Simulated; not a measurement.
# I2O8Rb2, r2SCAN: a self-consistent calculation at fixed positions

Program: an electronic-structure code (development build), plane waves with its own PAW datasets. The cell is strained, with displaced atoms. It was generated, and needn't be a real material.

## Input

Lengths are in Å, energies in eV and positions fractional. Keys for the starting density, mixing and convergence are left out.

```yaml
crystal:
  lattice:
    - [0.051771, 5.925293, -0.008185]
    - [5.941475, 0.051771, -0.035092]
    - [3.035279, 2.997548, -6.605216]
  atoms:
    - { symbol: I, position: [0.889935, 0.597948, 0.759238] }
    - { symbol: I, position: [0.13849, 0.354092, 0.257923] }
    - { symbol: O, position: [0.270054, 0.168007, 0.40648] }
    - { symbol: O, position: [0.702474, 0.337308, 0.906973] }
    - { symbol: O, position: [0.828462, 0.420021, 0.406596] }
    - { symbol: O, position: [0.935729, 0.791124, 0.872353] }
    - { symbol: O, position: [0.767267, 0.804371, 0.59047] }
    - { symbol: O, position: [0.306133, 0.683768, 0.096901] }
    - { symbol: O, position: [0.196235, 0.582231, 0.579663] }
    - { symbol: O, position: [0.087269, 0.232171, 0.087511] }
    - { symbol: Rb, position: [0.358133, 0.145839, 0.726347] }
    - { symbol: Rb, position: [0.620396, 0.864752, 0.262571] }
kpoints:
  mp_grid: { grid: [4, 4, 3], shift: [0.0, 0.5, 0.0] }
magnetization:
  spin_polarized: false
scf:
  occupations: { method: fermi_dirac, width: 0.1481 }
  lower_state_search: "off"
hamiltonian:
  pseudopotentials: { kind: paw }
  xc: r2scan
basis:
  ecutwfc: 500
```

## Result

- Free energy: -26146.8822 eV per cell, -2178.9068 eV per atom (its zero depends on the PAW datasets)
- Energy extrapolated to zero smearing: -26146.8818 eV per cell
- Valence electrons: 100
- k-points at the start of the run: 24
- Spin: not polarised

Electrons near each atom are the smooth valence density's integral over a sphere (radii in Å: I 1.40, O 0.95, Rb 1.40). The spheres may overlap, only waves up to 11 Å⁻¹ are summed, and the values aren't ionic charges.

| Atom | Electrons |
|---|---|
| I 1 | 17.06 |
| I 2 | 16.32 |
| O 3 | 5.84 |
| O 4 | 5.94 |
| O 5 | 5.61 |
| O 6 | 5.72 |
| O 7 | 5.73 |
| O 8 | 5.60 |
| O 9 | 5.68 |
| O 10 | 5.62 |
| Rb 11 | 7.48 |
| Rb 12 | 7.47 |

Long-wave Fourier components of the smooth valence density, as the integral over the cell of the density times exp(-iG·r), in electrons:

| h k l | d, Å | Re | Im |
|---|---|---|---|
| 0 0 1 | 6.583 | -2.65 | 0.45 |
| 0 1 1 | 5.439 | -17.3 | -2.86 |
| 1 0 1 | 5.408 | -16.9 | 4.90 |
| 1 0 0 | 5.398 | 20.9 | -3.27 |
| 0 1 0 | 5.391 | -19.0 | -2.35 |
| 1 1 1 | 4.232 | 1.09 | -0.68 |
| 1 -1 0 | 4.159 | 1.12 | -1.31 |
| 1 1 2 | 3.576 | 36.3 | -1.56 |
| 0 1 2 | 3.550 | 15.2 | -0.75 |
| 1 1 0 | 3.543 | -33.1 | -1.83 |
| 1 0 2 | 3.531 | -19.8 | 2.87 |
| 1 -1 -1 | 3.526 | -36.5 | 2.82 |
| 1 0 -1 | 3.522 | 18.3 | -2.36 |
| 0 1 -1 | 3.510 | 16.2 | 2.23 |

This state isn't known to be the ground state.
